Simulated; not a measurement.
# Zr2MgO6B2, r2SCAN: a self-consistent calculation at fixed positions

Program: an electronic-structure code (development build), plane waves with its own PAW datasets. The cell is a known structure type with other elements put in, then strained and with its atoms displaced. It was generated, and needn't be a real material.

## Input

Lengths are in Å, energies in eV and positions fractional. Keys for the starting density, mixing and convergence are left out.

```yaml
crystal:
  lattice:
    - [0.035278, 4.80338, 0.017773]
    - [4.317669, -2.370754, 0.032596]
    - [2.759273, 0.001592, -4.928729]
  atoms:
    - { symbol: Zr, position: [0.265058, 0.557652, 0.193119] }
    - { symbol: Zr, position: [0.70363, 0.411469, 0.828115] }
    - { symbol: Mg, position: [0.489154, 0.995841, 0.503282] }
    - { symbol: O, position: [0.733653, 0.966452, 0.766029] }
    - { symbol: O, position: [0.775017, 0.041589, 0.236251] }
    - { symbol: O, position: [0.250554, 0.035725, 0.228528] }
    - { symbol: O, position: [0.206318, 0.935439, 0.771866] }
    - { symbol: O, position: [0.234498, 0.465539, 0.659951] }
    - { symbol: O, position: [0.764808, 0.53321, 0.330987] }
    - { symbol: B, position: [0.067633, 0.122767, 0.742388] }
    - { symbol: B, position: [0.942679, 0.878995, 0.254951] }
kpoints:
  mp_grid: { grid: [5, 5, 4], shift: [0.5, 0.5, 0.0] }
magnetization:
  spin_polarized: false
scf:
  occupations: { method: fermi_dirac }
  lower_state_search: "off"
hamiltonian:
  pseudopotentials: { kind: paw }
  xc: r2scan
basis:
  ecutwfc: 500
```

## Result

- Free energy: -14049.3328 eV per cell, -1277.2121 eV per atom (its zero depends on the PAW datasets)
- Energy extrapolated to zero smearing: -14049.2493 eV per cell
- Valence electrons: 76
- k-points at the start of the run: 51
- Spin: not polarised

Electrons near each atom are the smooth valence density's integral over a sphere (radii in Å: Zr 1.40, Mg 1.40, O 0.95, B 1.15). The spheres may overlap, only waves up to 11 Å⁻¹ are summed, and the values aren't ionic charges.

| Atom | Electrons |
|---|---|
| Zr 1 | 10.02 |
| Zr 2 | 10.00 |
| Mg 3 | 10.74 |
| O 4 | 5.97 |
| O 5 | 6.01 |
| O 6 | 6.08 |
| O 7 | 6.03 |
| O 8 | 5.98 |
| O 9 | 5.96 |
| B 10 | 5.86 |
| B 11 | 6.17 |

Long-wave Fourier components of the smooth valence density, as its integral over the cell times exp(-iG·r), in electrons:

| h k l | d, Å | Re | Im |
|---|---|---|---|
| 0 0 1 | 4.955 | -4.45 | -0.47 |
| 0 1 1 | 4.120 | -1.46 | 0.13 |
| 1 0 0 | 4.091 | -5.13 | -0.83 |
| 1 -1 0 | 4.032 | -7.21 | -0.28 |
| 0 1 0 | 3.803 | 6.42 | -0.52 |
| 1 0 1 | 3.637 | 2.66 | -0.21 |
| 1 -1 -1 | 3.623 | 2.32 | -0.50 |
| 1 0 -1 | 2.824 | 7.32 | 1.97 |
| 1 -1 1 | 2.791 | 6.61 | -1.55 |
| 0 1 2 | 2.772 | 0.39 | -0.78 |
| 0 1 -1 | 2.493 | -6.58 | -1.24 |
| 1 1 1 | 2.491 | 11.1 | 1.70 |
| 0 0 2 | 2.477 | -20.1 | 0.42 |
| 1 -2 -1 | 2.460 | 11.8 | 0.90 |

This state isn't known to be the ground state.
